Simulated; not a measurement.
# TeF5, a composed functional: a self-consistent calculation at fixed positions

Program: an electronic-structure code (development build), plane waves with its own PAW datasets. The system is an isolated atom, molecule or cluster in a periodic box.

## Input

Lengths are in Å, energies in eV and positions fractional. Keys for the starting density, mixing and convergence are left out.

```yaml
crystal:
  lattice:
    - [12.771161, 0.0, 0.0]
    - [0.0, 13.28952, 0.0]
    - [0.0, 0.0, 13.157791]
  atoms:
    - { symbol: Te, position: [0.518339069, 0.499326316, 0.522114556] }
    - { symbol: F, position: [0.603263206, 0.553563407, 0.614920963] }
    - { symbol: F, position: [0.574934969, 0.493706514, 0.385079037] }
    - { symbol: F, position: [0.396736794, 0.439676551, 0.538409716] }
    - { symbol: F, position: [0.468811916, 0.618737963, 0.486646236] }
    - { symbol: F, position: [0.59114867, 0.381262037, 0.536324378] }
kpoints:
  mp_grid: { grid: [1, 1, 1], shift: [0, 0, 0] }
magnetization:
  spin_polarized: true
scf:
  occupations: { method: fermi_dirac }
hamiltonian:
  pseudopotentials: { kind: paw }
  xc:
    exchange: pbe
    correlation: pbe
    exx: { coeff: 0.375, omega: 0.247 }
basis:
  ecutwfc: 420
```

## Result

- Free energy: -11021.8184 eV per cell, -1836.9697 eV per atom (its zero depends on the PAW datasets)
- Energy extrapolated to zero smearing: -11021.8184 eV per cell
- Valence electrons: 51
- k-points at the start of the run: 1
- Spin: collinear
- Total spin moment of the cell: about -1.0 μB

Electrons near each atom are the smooth valence density's integral over a sphere (radii in Å: Te 1.40, F 0.96). The spheres may overlap, only waves up to 11 Å⁻¹ are summed, and the values aren't ionic charges. The spin moments are the program's own, from other spheres that don't overlap.

| Atom | Electrons | Spin moment, μB |
|---|---|---|
| Te 1 | 15.86 | -0.10 |
| F 2 | 6.83 | -0.12 |
| F 3 | 6.73 | -0.08 |
| F 4 | 6.85 | -0.13 |
| F 5 | 6.85 | -0.11 |
| F 6 | 6.81 | -0.11 |

Long-wave Fourier components of the smooth valence density, as its integral over the cell times exp(-iG·r), in electrons:

| h k l | d, Å | Re | Im |
|---|---|---|---|
| 0 1 0 | 13.290 | -45.3 | -0.65 |
| 0 0 1 | 13.158 | -45.9 | 4.68 |
| 1 0 0 | 12.771 | -44.9 | 7.40 |
| 0 1 1 | 9.350 | 40.9 | -2.98 |
| 0 1 -1 | 9.350 | 40.1 | 4.90 |
| 1 1 0 | 9.208 | 40.6 | -6.79 |
| 1 -1 0 | 9.208 | 39.2 | -6.54 |
| 1 0 1 | 9.164 | 39.7 | -8.95 |
| 1 0 -1 | 9.164 | 41.4 | -1.86 |
| 1 1 1 | 7.544 | -36.7 | 6.79 |
| 1 1 -1 | 7.544 | -37.0 | 2.57 |
| 1 -1 1 | 7.544 | -34.0 | 8.75 |
| 1 -1 -1 | 7.544 | -35.8 | 1.09 |
| 0 2 0 | 6.645 | 31.3 | 1.11 |

This state isn't known to be the ground state.
